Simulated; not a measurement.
# H8I4O4, revPBE: a self-consistent calculation at fixed positions

Program: an electronic-structure code (development build), plane waves with its own PAW datasets. The cell is a known structure type with other elements put in, at an estimated volume. It was generated, and needn't be a real material.

## Input

Lengths are in Å, energies in eV and positions fractional. Keys for the starting density, mixing and convergence are left out.

```yaml
crystal:
  lattice:
    - [0.0, 6.00699, 0.0]
    - [7.573489, -3.003495, 0.0]
    - [1.160414, 0.0, -5.648085]
  atoms:
    - { symbol: H, position: [0.76004, 0.85326, 0.77805] }
    - { symbol: H, position: [0.90678, 0.14674, 0.72195] }
    - { symbol: H, position: [0.23996, 0.14674, 0.22195] }
    - { symbol: H, position: [0.09322, 0.85326, 0.27805] }
    - { symbol: H, position: [0.34078, 0.4898, 0.78933] }
    - { symbol: H, position: [0.85098, 0.5102, 0.71067] }
    - { symbol: H, position: [0.65922, 0.5102, 0.21067] }
    - { symbol: H, position: [0.14902, 0.4898, 0.28933] }
    - { symbol: I, position: [0.4464, 0.22788, 0.67677] }
    - { symbol: I, position: [0.21852, 0.77212, 0.82323] }
    - { symbol: I, position: [0.5536, 0.77212, 0.32323] }
    - { symbol: I, position: [0.78148, 0.22788, 0.17677] }
    - { symbol: O, position: [0.6605, 0.6056, 0.8411] }
    - { symbol: O, position: [0.0549, 0.3944, 0.6589] }
    - { symbol: O, position: [0.3395, 0.3944, 0.1589] }
    - { symbol: O, position: [0.9451, 0.6056, 0.3411] }
kpoints:
  mp_grid: { grid: [3, 3, 3], shift: [0.0, 0.5, 0.5] }
magnetization:
  spin_polarized: false
scf:
  occupations: { method: gaussian, width: 0.1934 }
  lower_state_search: "off"
hamiltonian:
  pseudopotentials: { kind: paw }
  xc: revpbe
basis:
  ecutwfc: 420
```

## Result

- Free energy: -32451.7559 eV per cell, -2028.2347 eV per atom (its zero depends on the PAW datasets)
- Energy extrapolated to zero smearing: -32451.6353 eV per cell
- Valence electrons: 100
- k-points at the start of the run: 10
- Spin: not polarised

Electrons near each atom are the smooth valence density's integral over a sphere (radii in Å: H 0.66, I 1.40, O 0.95). The spheres may overlap, only waves up to 11 Å⁻¹ are summed, and the values aren't ionic charges.

| Atom | Electrons |
|---|---|
| H 1 | 0.40 |
| H 2 | 0.40 |
| H 3 | 0.40 |
| H 4 | 0.40 |
| H 5 | 0.37 |
| H 6 | 0.37 |
| H 7 | 0.37 |
| H 8 | 0.37 |
| I 9 | 14.86 |
| I 10 | 14.86 |
| I 11 | 14.86 |
| I 12 | 14.86 |
| O 13 | 5.25 |
| O 14 | 5.25 |
| O 15 | 5.25 |
| O 16 | 5.25 |

Long-wave Fourier components of the smooth valence density, as its integral over the cell times exp(-iG·r), in electrons:

| h k l | d, Å | Re | Im |
|---|---|---|---|
| 0 1 0 | 7.418 | -11.0 | 0.00 |
| 1 0 0 | 5.568 | -15.2 | 0.00 |
| 1 -1 0 | 5.568 | -15.2 | 0.00 |
| 1 0 1 | 4.124 | 26.9 | 0.00 |
| 1 -1 -1 | 4.124 | -26.9 | 0.00 |
| 1 0 -1 | 3.823 | -18.3 | 0.00 |
| 1 -1 1 | 3.823 | 18.3 | 0.00 |
| 1 1 0 | 3.818 | 2.47 | 0.00 |
| 1 -2 0 | 3.818 | 2.47 | 0.00 |
| 0 2 0 | 3.709 | -38.9 | 0.00 |
| 1 1 1 | 3.419 | 9.81 | 0.00 |
| 1 -2 -1 | 3.419 | -9.81 | 0.00 |
| 2 -1 0 | 3.003 | -24.5 | 0.00 |
| 1 1 -1 | 2.957 | 24.3 | 0.00 |

This state isn't known to be the ground state.
